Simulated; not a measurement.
# In4Re4Ca2, PBE: a self-consistent calculation at fixed positions

Program: an electronic-structure code (development build), plane waves with its own PAW datasets. The cell is a known structure type with other elements put in, at an estimated volume. It was generated, and needn't be a real material.

## Input

Lengths are in Å, energies in eV and positions fractional. Keys for the starting density, mixing and convergence are left out.

```yaml
crystal:
  lattice:
    - [3.978989, 0.0, 0.0]
    - [-1.989494, 3.445909, 0.0]
    - [0.0, 0.0, 17.002931]
  atoms:
    - { symbol: In, position: [0.33333, 0.66667, 0.17198] }
    - { symbol: In, position: [0.66667, 0.33333, 0.67198] }
    - { symbol: In, position: [0.33333, 0.66667, 0.32802] }
    - { symbol: In, position: [0.66667, 0.33333, 0.82802] }
    - { symbol: Re, position: [0.33333, 0.66667, 0.60362] }
    - { symbol: Re, position: [0.66667, 0.33333, 0.10362] }
    - { symbol: Re, position: [0.33333, 0.66667, 0.89638] }
    - { symbol: Re, position: [0.66667, 0.33333, 0.39638] }
    - { symbol: Ca, position: [0.0, 0.0, 0.0] }
    - { symbol: Ca, position: [0.0, 0.0, 0.5] }
kpoints:
  mp_grid: { grid: [5, 5, 1], shift: [0.0, 0.0, 0.5] }
magnetization:
  spin_polarized: false
scf:
  occupations: { method: fermi_dirac }
  lower_state_search: "off"
hamiltonian:
  pseudopotentials: { kind: paw }
  xc: pbe
basis:
  ecutwfc: 420
```

## Result

- Free energy: -69479.9634 eV per cell, -6947.9963 eV per atom (its zero depends on the PAW datasets)
- Energy extrapolated to zero smearing: -69479.7307 eV per cell
- Valence electrons: 132
- k-points at the start of the run: 5
- Spin: not polarised

Electrons near each atom are the smooth valence density's integral over a sphere (radii in Å: In 1.40, Re 1.40, Ca 1.40). The spheres may overlap, only waves up to 11 Å⁻¹ are summed, and the values aren't ionic charges.

| Atom | Electrons |
|---|---|
| In 1 | 11.82 |
| In 2 | 11.82 |
| In 3 | 11.82 |
| In 4 | 11.82 |
| Re 5 | 13.61 |
| Re 6 | 13.61 |
| Re 7 | 13.61 |
| Re 8 | 13.61 |
| Ca 9 | 8.77 |
| Ca 10 | 8.77 |

Long-wave Fourier components of the smooth valence density, as its integral over the cell times exp(-iG·r), in electrons:

| h k l | d, Å | Re | Im |
|---|---|---|---|
| 0 0 2 | 8.502 | 6.22 | 0.00 |
| 0 0 4 | 4.251 | -38.0 | 0.00 |
| 0 1 0 | 3.446 | -23.1 | 0.00 |
| 1 -1 0 | 3.446 | -23.1 | 0.00 |
| 1 0 0 | 3.446 | -23.1 | 0.00 |
| 0 1 1 | 3.377 | 5.91 | 0.00 |
| 0 1 -1 | 3.377 | -5.91 | 0.00 |
| 1 -1 1 | 3.377 | 5.91 | 0.00 |
| 1 -1 -1 | 3.377 | -5.91 | 0.00 |
| 1 0 1 | 3.377 | -5.91 | 0.00 |
| 1 0 -1 | 3.377 | 5.91 | 0.00 |
| 0 1 2 | 3.193 | 16.0 | 0.00 |
| 0 1 -2 | 3.193 | 16.0 | 0.00 |
| 1 -1 2 | 3.193 | 16.0 | 0.00 |

This state isn't known to be the ground state.
